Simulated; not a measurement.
# Pb4F2O2Cl2, r2SCAN: a self-consistent calculation at fixed positions

Program: an electronic-structure code (development build), plane waves with its own PAW datasets. The cell is a crystal's, with a point defect. It was generated, and needn't be a real material.

## Input

Lengths are in Å, energies in eV and positions fractional. Keys for the starting density, mixing and convergence are left out.

```yaml
crystal:
  lattice:
    - [-5.722666, -0.013077, 0.003056]
    - [-0.013088, -5.718913, -0.02565]
    - [0.003196, 2.887541, 6.260872]
  atoms:
    - { symbol: Pb, position: [0.774608, 0.899872, 0.303676] }
    - { symbol: Pb, position: [0.208852, 0.38647, 0.284584] }
    - { symbol: Pb, position: [0.791219, 0.591538, 0.700889] }
    - { symbol: Pb, position: [0.21948, 0.102115, 0.69956] }
    - { symbol: F, position: [0.997631, 0.254951, 0.501271] }
    - { symbol: O, position: [0.003223, 0.743863, 0.492097] }
    - { symbol: O, position: [0.496764, 0.254342, 0.497331] }
    - { symbol: F, position: [0.484159, 0.743848, 0.495551] }
    - { symbol: Cl, position: [0.770714, 0.258238, 0.006413] }
    - { symbol: Cl, position: [0.225876, 0.750774, 0.993353] }
kpoints:
  mp_grid: { grid: [3, 4, 3], shift: [0.0, 0.0, 0.0] }
magnetization:
  spin_polarized: false
scf:
  occupations: { method: gaussian, width: 0.2331 }
  lower_state_search: "off"
hamiltonian:
  pseudopotentials: { kind: paw }
  xc: r2scan
total_charge: 1
basis:
  ecutwfc: 500
```

## Result

- Free energy: -52618.6380 eV per cell, -5261.8638 eV per atom (its zero depends on the PAW datasets)
- Energy extrapolated to zero smearing: -52618.5598 eV per cell
- Valence electrons: 95
- k-points at the start of the run: 19
- Spin: not polarised

Electrons near each atom are the smooth valence density's integral over a sphere (radii in Å: Pb 1.40, F 0.96, O 0.95, Cl 1.28). The spheres may overlap, only waves up to 11 Å⁻¹ are summed, and the values aren't ionic charges.

| Atom | Electrons |
|---|---|
| Pb 1 | 11.79 |
| Pb 2 | 11.80 |
| Pb 3 | 11.81 |
| Pb 4 | 11.79 |
| F 5 | 6.81 |
| O 6 | 5.66 |
| O 7 | 5.48 |
| F 8 | 6.70 |
| Cl 9 | 6.13 |
| Cl 10 | 6.13 |

Long-wave Fourier components of the smooth valence density, as its integral over the cell times exp(-iG·r), in electrons:

| h k l | d, Å | Re | Im |
|---|---|---|---|
| 0 0 1 | 6.248 | -26.0 | -0.70 |
| 1 0 0 | 5.723 | 11.1 | -0.71 |
| 0 1 -1 | 5.218 | -0.10 | 0.25 |
| 0 1 0 | 5.182 | -0.93 | -1.22 |
| 1 0 1 | 4.222 | -0.39 | 0.08 |
| 1 0 -1 | 4.218 | -1.18 | -0.62 |
| 1 1 -1 | 3.863 | -11.9 | 1.15 |
| 1 1 0 | 3.850 | -12.7 | -3.02 |
| 1 -1 1 | 3.849 | 13.7 | -2.38 |
| 1 -1 0 | 3.833 | 10.2 | 1.30 |
| 0 1 -2 | 3.381 | 2.35 | -0.10 |
| 0 1 1 | 3.353 | -0.54 | -0.91 |
| 0 0 2 | 3.124 | 2.03 | -0.12 |
| 1 1 -2 | 2.913 | 35.0 | -2.02 |

This state isn't known to be the ground state.
